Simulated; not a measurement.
# Rh3SmB, r2SCAN +U: a self-consistent calculation at fixed positions

Program: an electronic-structure code (development build), plane waves with its own PAW datasets. The cell matches entry 1511314 of the Crystallography Open Database, at 1.003 times its volume per atom.

## Input

Lengths are in Å, energies in eV and positions fractional. Keys for the starting density, mixing and convergence are left out.

```yaml
crystal:
  lattice:
    - [4.19972458, 0.0, 0.0]
    - [0.0, 4.19972458, 0.0]
    - [0.0, 0.0, 4.19972458]
  atoms:
    - { symbol: Rh, position: [0.0, 0.5, 0.5] }
    - { symbol: Rh, position: [0.5, 0.0, 0.5] }
    - { symbol: Rh, position: [0.5, 0.5, 0.0] }
    - { symbol: Sm, position: [0.0, 0.0, 0.0] }
    - { symbol: B, position: [0.5, 0.5, 0.5] }
kpoints:
  mp_grid: { grid: [4, 4, 4], shift: [0.0, 0.0, 0.0] }
magnetization:
  spin_polarized: true
scf:
  occupations: { method: fermi_dirac }
hamiltonian:
  pseudopotentials: { kind: paw }
  xc: r2scan
  hubbard:
    projectors: all-electron-ortho-atomic
    sites:
      - { species: Rh, l: d, u_eff: 0.77 }
      - { species: Sm, l: f, u_eff: 4.76 }
basis:
  ecutwfc: 500
```

## Result

- Free energy: -27661.8446 eV per cell, -5532.3689 eV per atom (its zero depends on the PAW datasets)
- Energy extrapolated to zero smearing: -27661.8080 eV per cell
- Valence electrons: 70
- k-points at the start of the run: 36 (the crystal's symmetry wasn't imposed)
- Spin: collinear
- Total spin moment of the cell: about -4.8 μB

Electrons near each atom are the smooth valence density's integral over a sphere (radii in Å: Rh 1.40, Sm 1.40, B 1.15). The spheres may overlap, only waves up to 11 Å⁻¹ are summed, and the values aren't ionic charges. The spin moments are the program's own, from other spheres that don't overlap.

| Atom | Electrons | Spin moment, μB |
|---|---|---|
| Rh 1 | 16.53 | 0.14 |
| Rh 2 | 16.53 | 0.14 |
| Rh 3 | 16.53 | 0.14 |
| Sm 4 | 13.70 | -5.08 |
| B 5 | 3.38 | -0.01 |

Long-wave Fourier components of the smooth valence density, as its integral over the cell times exp(-iG·r), in electrons:

| h k l | d, Å | Re | Im |
|---|---|---|---|
| 0 0 1 | 4.200 | -4.08 | 0.00 |
| 0 1 0 | 4.200 | -4.08 | 0.00 |
| 1 0 0 | 4.200 | -4.08 | 0.00 |
| 0 1 1 | 2.970 | -0.90 | 0.00 |
| 0 1 -1 | 2.970 | -0.89 | 0.00 |
| 1 0 1 | 2.970 | -0.89 | 0.00 |
| 1 0 -1 | 2.970 | -0.89 | 0.00 |
| 1 1 0 | 2.970 | -0.89 | 0.00 |
| 1 -1 0 | 2.970 | -0.89 | 0.00 |
| 1 1 1 | 2.425 | 31.8 | 0.00 |
| 1 1 -1 | 2.425 | 31.8 | 0.00 |
| 1 -1 1 | 2.425 | 31.8 | 0.00 |
| 1 -1 -1 | 2.425 | 31.8 | 0.00 |
| 0 0 2 | 2.100 | 27.5 | 0.00 |

This state isn't known to be the ground state. An open f shell has many self-consistent states, and a run often ends in a higher one.
